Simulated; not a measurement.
# Cr4S8Cd2, PBE: a self-consistent calculation at fixed positions

Program: an electronic-structure code (development build), plane waves with its own PAW datasets. The cell is strained, with displaced atoms. It was generated, and needn't be a real material.

## Input

Lengths are in Å, energies in eV and positions fractional. Keys for the starting density, mixing and convergence are left out.

```yaml
crystal:
  lattice:
    - [0.001368, 5.119139, 5.090898]
    - [5.120724, 0.017962, 5.074304]
    - [5.170806, 5.152627, -0.03212]
  atoms:
    - { symbol: Cr, position: [0.622529, 0.630035, 0.624357] }
    - { symbol: Cr, position: [0.124739, 0.624029, 0.624761] }
    - { symbol: Cr, position: [0.62549, 0.625576, 0.12742] }
    - { symbol: Cr, position: [0.622273, 0.125593, 0.62447] }
    - { symbol: S, position: [0.388161, 0.386779, 0.392051] }
    - { symbol: S, position: [0.417391, 0.867846, 0.857875] }
    - { symbol: S, position: [0.385148, 0.386721, 0.836986] }
    - { symbol: S, position: [0.860063, 0.416325, 0.862333] }
    - { symbol: S, position: [0.8342, 0.387516, 0.38952] }
    - { symbol: S, position: [0.855796, 0.866169, 0.859031] }
    - { symbol: S, position: [0.390531, 0.830907, 0.385334] }
    - { symbol: S, position: [0.863072, 0.860537, 0.423407] }
    - { symbol: Cd, position: [0.008731, 0.001141, 0.998151] }
    - { symbol: Cd, position: [0.24889, 0.241961, 0.25152] }
kpoints:
  mp_grid: { grid: [3, 3, 3], shift: [0.0, 0.0, 0.5] }
magnetization:
  spin_polarized: false
scf:
  occupations: { method: fermi_dirac }
  lower_state_search: "off"
hamiltonian:
  pseudopotentials: { kind: paw }
  xc: pbe
basis:
  ecutwfc: 420
```

## Result

- Free energy: -37241.1397 eV per cell, -2660.0814 eV per atom (its zero depends on the PAW datasets)
- Energy extrapolated to zero smearing: -37240.6722 eV per cell
- Valence electrons: 144
- k-points at the start of the run: 14
- Spin: not polarised

Electrons near each atom are the smooth valence density's integral over a sphere (radii in Å: Cr 1.40, S 1.32, Cd 1.40). The spheres may overlap, only waves up to 11 Å⁻¹ are summed, and the values aren't ionic charges.

| Atom | Electrons |
|---|---|
| Cr 1 | 13.32 |
| Cr 2 | 13.39 |
| Cr 3 | 13.36 |
| Cr 4 | 13.44 |
| S 5 | 5.40 |
| S 6 | 5.44 |
| S 7 | 5.40 |
| S 8 | 5.41 |
| S 9 | 5.41 |
| S 10 | 5.39 |
| S 11 | 5.44 |
| S 12 | 5.42 |
| Cd 13 | 18.86 |
| Cd 14 | 18.89 |

Long-wave Fourier components of the smooth valence density, as its integral over the cell times exp(-iG·r), in electrons:

| h k l | d, Å | Re | Im |
|---|---|---|---|
| 0 0 1 | 5.960 | -3.85 | 3.58 |
| 1 1 1 | 5.911 | -4.54 | -4.85 |
| 1 0 0 | 5.909 | -3.53 | 2.16 |
| 0 1 0 | 5.883 | -1.92 | 3.12 |
| 0 1 1 | 5.145 | 0.12 | -0.52 |
| 1 0 1 | 5.127 | 0.24 | -0.70 |
| 1 1 0 | 5.098 | -0.88 | -1.94 |
| 1 1 2 | 3.650 | 31.0 | 1.22 |
| 1 0 -1 | 3.639 | 30.7 | -0.69 |
| 0 1 -1 | 3.620 | 30.6 | -0.24 |
| 1 -1 0 | 3.614 | 30.6 | -0.88 |
| 2 1 1 | 3.610 | 30.6 | -0.86 |
| 1 2 1 | 3.604 | 30.5 | 0.42 |
| 0 1 2 | 3.116 | 26.5 | 26.3 |

This state isn't known to be the ground state.
